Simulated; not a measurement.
# Ca4Si6Ag2, PBE: a self-consistent calculation at fixed positions

Program: an electronic-structure code (development build), plane waves with its own PAW datasets. The cell is strained, with displaced atoms. It was generated, and needn't be a real material.

## Input

Lengths are in Å, energies in eV and positions fractional. Keys for the starting density, mixing and convergence are left out.

```yaml
crystal:
  lattice:
    - [-4.298484, 7.111462, 0.008868]
    - [4.283112, -0.003554, 4.230455]
    - [4.232771, 7.073493, 0.042499]
  atoms:
    - { symbol: Ca, position: [0.233215, 0.492434, 0.719568] }
    - { symbol: Ca, position: [0.769015, 0.527077, 0.227679] }
    - { symbol: Ca, position: [0.244827, 0.517554, 0.215257] }
    - { symbol: Ca, position: [0.775451, 0.43464, 0.715486] }
    - { symbol: Si, position: [0.858241, 0.992388, 0.337928] }
    - { symbol: Si, position: [0.164927, 0.001598, 0.678663] }
    - { symbol: Si, position: [0.659644, 0.005345, 0.175574] }
    - { symbol: Si, position: [0.3297, 0.982402, 0.817419] }
    - { symbol: Si, position: [0.154293, 0.9937, 0.168278] }
    - { symbol: Si, position: [0.872488, 0.049654, 0.787715] }
    - { symbol: Ag, position: [0.711851, 0.033362, 0.639113] }
    - { symbol: Ag, position: [0.333346, 0.957259, 0.330838] }
kpoints:
  mp_grid: { grid: [3, 4, 4], shift: [0.0, 0.5, 0.0] }
magnetization:
  spin_polarized: false
scf:
  occupations: { method: fermi_dirac }
  lower_state_search: "off"
hamiltonian:
  pseudopotentials: { kind: paw }
  xc: pbe
basis:
  ecutwfc: 420
```

## Result

- Free energy: -26265.8917 eV per cell, -2188.8243 eV per atom (its zero depends on the PAW datasets)
- Energy extrapolated to zero smearing: -26265.8355 eV per cell
- Valence electrons: 102
- k-points at the start of the run: 24
- Spin: not polarised

Electrons near each atom are the smooth valence density's integral over a sphere (radii in Å: Ca 1.40, Si 1.40, Ag 1.40). The spheres may overlap, only waves up to 11 Å⁻¹ are summed, and the values aren't ionic charges.

| Atom | Electrons |
|---|---|
| Ca 1 | 8.53 |
| Ca 2 | 8.46 |
| Ca 3 | 8.49 |
| Ca 4 | 8.59 |
| Si 5 | 3.55 |
| Si 6 | 3.53 |
| Si 7 | 3.45 |
| Si 8 | 3.46 |
| Si 9 | 3.52 |
| Si 10 | 3.69 |
| Ag 11 | 18.49 |
| Ag 12 | 18.39 |

Long-wave Fourier components of the smooth valence density, as its integral over the cell times exp(-iG·r), in electrons:

| h k l | d, Å | Re | Im |
|---|---|---|---|
| 1 0 1 | 7.092 | -16.2 | 0.70 |
| 1 -1 0 | 5.544 | -21.9 | 4.37 |
| 0 1 1 | 5.539 | -3.21 | 0.43 |
| 1 0 0 | 5.526 | -4.97 | 1.01 |
| 0 0 1 | 5.481 | -17.4 | -1.37 |
| 1 -1 -1 | 4.265 | 27.2 | -4.13 |
| 0 1 0 | 4.213 | 14.5 | -0.66 |
| 2 0 1 | 3.728 | 24.8 | -6.04 |
| 2 -1 1 | 3.720 | 28.3 | -8.41 |
| 1 1 2 | 3.716 | 25.9 | 2.82 |
| 1 0 2 | 3.686 | 22.0 | 0.41 |
| 2 -1 0 | 3.670 | 5.66 | 2.35 |
| 0 1 2 | 3.641 | 0.49 | 6.58 |
| 1 1 1 | 3.634 | -18.7 | 3.14 |

This state isn't known to be the ground state.
